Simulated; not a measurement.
# SbMgCuSc2Fe4, PBE: a self-consistent calculation at fixed positions

Program: an electronic-structure code (development build), plane waves with its own PAW datasets. The cell is a stack of two films. It was generated, and needn't be a real material.

## Input

Lengths are in Å, energies in eV and positions fractional. Keys for the starting density, mixing and convergence are left out.

```yaml
crystal:
  lattice:
    - [4.549152, -0.003234, 0.002615]
    - [2.271776, 4.015622, -0.061534]
    - [0.00448, -0.124342, 7.902525]
  atoms:
    - { symbol: Sb, position: [0.012969, 0.881212, 0.10821] }
    - { symbol: Mg, position: [0.672927, 0.562061, 0.29359] }
    - { symbol: Cu, position: [0.377287, 0.208923, 0.195448] }
    - { symbol: Sc, position: [0.90116, 0.009955, 0.507073] }
    - { symbol: Sc, position: [0.282544, 0.322028, 0.670734] }
    - { symbol: Fe, position: [0.77168, 0.835894, 0.866615] }
    - { symbol: Fe, position: [0.251268, 0.828321, 0.863194] }
    - { symbol: Fe, position: [0.574396, 0.695635, 0.569443] }
    - { symbol: Fe, position: [0.762958, 0.324423, 0.871854] }
kpoints:
  mp_grid: { grid: [5, 5, 3], shift: [0.5, 0.0, 0.5] }
magnetization:
  spin_polarized: false
scf:
  occupations: { method: methfessel_paxton, width: 0.05 }
  lower_state_search: "off"
hamiltonian:
  pseudopotentials: { kind: paw }
  xc: pbe
basis:
  ecutwfc: 420
```

## Result

- Free energy: -37222.3877 eV per cell, -4135.8209 eV per atom (its zero depends on the PAW datasets)
- Energy extrapolated to zero smearing: -37222.3870 eV per cell
- Valence electrons: 130
- k-points at the start of the run: 38
- Spin: not polarised

Electrons near each atom are the smooth valence density's integral over a sphere (radii in Å: Sb 1.40, Mg 1.40, Cu 1.40, Sc 1.40, Fe 1.40). The spheres may overlap, only waves up to 11 Å⁻¹ are summed, and the values aren't ionic charges.

| Atom | Electrons |
|---|---|
| Sb 1 | 13.68 |
| Mg 2 | 9.25 |
| Cu 3 | 18.38 |
| Sc 4 | 9.69 |
| Sc 5 | 9.79 |
| Fe 6 | 16.42 |
| Fe 7 | 16.55 |
| Fe 8 | 15.86 |
| Fe 9 | 16.04 |

Long-wave Fourier components of the smooth valence density, as its integral over the cell times exp(-iG·r), in electrons:

| h k l | d, Å | Re | Im |
|---|---|---|---|
| 0 0 1 | 7.900 | 16.2 | 14.6 |
| 0 1 0 | 4.016 | 11.7 | 10.8 |
| 1 0 0 | 3.961 | -8.84 | 10.6 |
| 1 1 0 | 3.956 | 6.54 | -1.98 |
| 0 0 2 | 3.950 | -8.86 | 5.27 |
| 0 1 -1 | 3.626 | 26.2 | -0.36 |
| 1 0 1 | 3.564 | 2.55 | 0.46 |
| 1 1 -1 | 3.558 | -1.21 | 1.60 |
| 0 1 1 | 3.535 | -3.21 | -1.71 |
| 1 0 -1 | 3.518 | 21.1 | -7.26 |
| 1 1 1 | 3.517 | 16.3 | 22.1 |
| 0 1 -2 | 2.861 | 18.1 | 18.4 |
| 1 0 2 | 2.820 | -10.4 | 19.2 |
| 1 1 -2 | 2.816 | 3.68 | -20.9 |

This state isn't known to be the ground state.
